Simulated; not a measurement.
# RuCr, r2SCAN with spin-orbit coupling: a self-consistent calculation at fixed positions

Program: an electronic-structure code (development build), plane waves with its own PAW datasets. The cell is a known structure type with other elements put in, then strained and with its atoms displaced. It was generated, and needn't be a real material.

## Input

Lengths are in Å, energies in eV and positions fractional. Keys for the starting density, mixing and convergence are left out.

```yaml
crystal:
  lattice:
    - [3.066368, 0.000526, -0.04221]
    - [0.000526, 2.858969, -0.060144]
    - [-0.04221, -0.060144, 2.962394]
  atoms:
    - { symbol: Ru, position: [0.023081, 0.012206, 0.012357], spin: 2, spin_axis: [0.99991, 0.00017, -0.01376] }
    - { symbol: Cr, position: [0.505001, 0.48495, 0.44777], spin: 3, spin_axis: [0.99991, 0.00017, -0.01376] }
kpoints:
  mp_grid: { grid: [6, 6, 6], shift: [0.5, 0.0, 0.0] }
magnetization:
  noncollinear: true
  spin_orbit: true
scf:
  occupations: { method: fermi_dirac }
hamiltonian:
  pseudopotentials: { kind: paw_fr }
  xc: r2scan
basis:
  ecutwfc: 500
```

## Result

- Free energy: -9265.4685 eV per cell, -4632.7342 eV per atom (its zero depends on the PAW datasets)
- Energy extrapolated to zero smearing: -9265.4314 eV per cell
- Valence electrons: 30
- k-points at the start of the run: 216
- Spin: spinor wavefunctions
- Total spin moment of the cell: about (2.1, 0.0, 0.0) μB

Electrons near each atom are the smooth valence density's integral over a sphere (radii in Å: Ru 1.40, Cr 1.40). The spheres may overlap, only waves up to 11 Å⁻¹ are summed, and the values aren't ionic charges. The spin moments are the program's own, under a smooth weight round each atom that overlaps its neighbours', so an atom can show some of a neighbour's spin and they needn't add up to the total.

| Atom | Electrons | Spin moment (x, y, z), μB |
|---|---|---|
| Ru 1 | 15.50 | -0.17, 0.00, 0.00 |
| Cr 2 | 13.86 | 2.18, 0.00, -0.03 |

Long-wave Fourier components of the smooth valence density, as its integral over the cell times exp(-iG·r), in electrons:

| h k l | d, Å | Re | Im |
|---|---|---|---|
| 1 0 0 | 3.066 | 0.24 | -1.14 |
| 0 0 1 | 2.960 | 0.71 | -3.79 |
| 0 1 0 | 2.857 | 0.15 | -1.59 |
| 1 0 -1 | 2.160 | 13.1 | -2.95 |
| 1 0 1 | 2.100 | 12.7 | 0.66 |
| 0 1 -1 | 2.099 | 12.9 | -1.60 |
| 1 -1 0 | 2.091 | 13.0 | -1.29 |
| 1 1 0 | 2.090 | 12.9 | -0.92 |
| 0 1 1 | 2.014 | 11.8 | 1.82 |
| 1 1 -1 | 1.748 | -1.02 | 0.82 |
| 1 -1 1 | 1.717 | -1.13 | -1.72 |
| 1 -1 -1 | 1.699 | -0.67 | 2.40 |
| 1 1 1 | 1.669 | -1.03 | -3.17 |
| 2 0 0 | 1.533 | 7.73 | -1.22 |

This state isn't known to be the ground state.
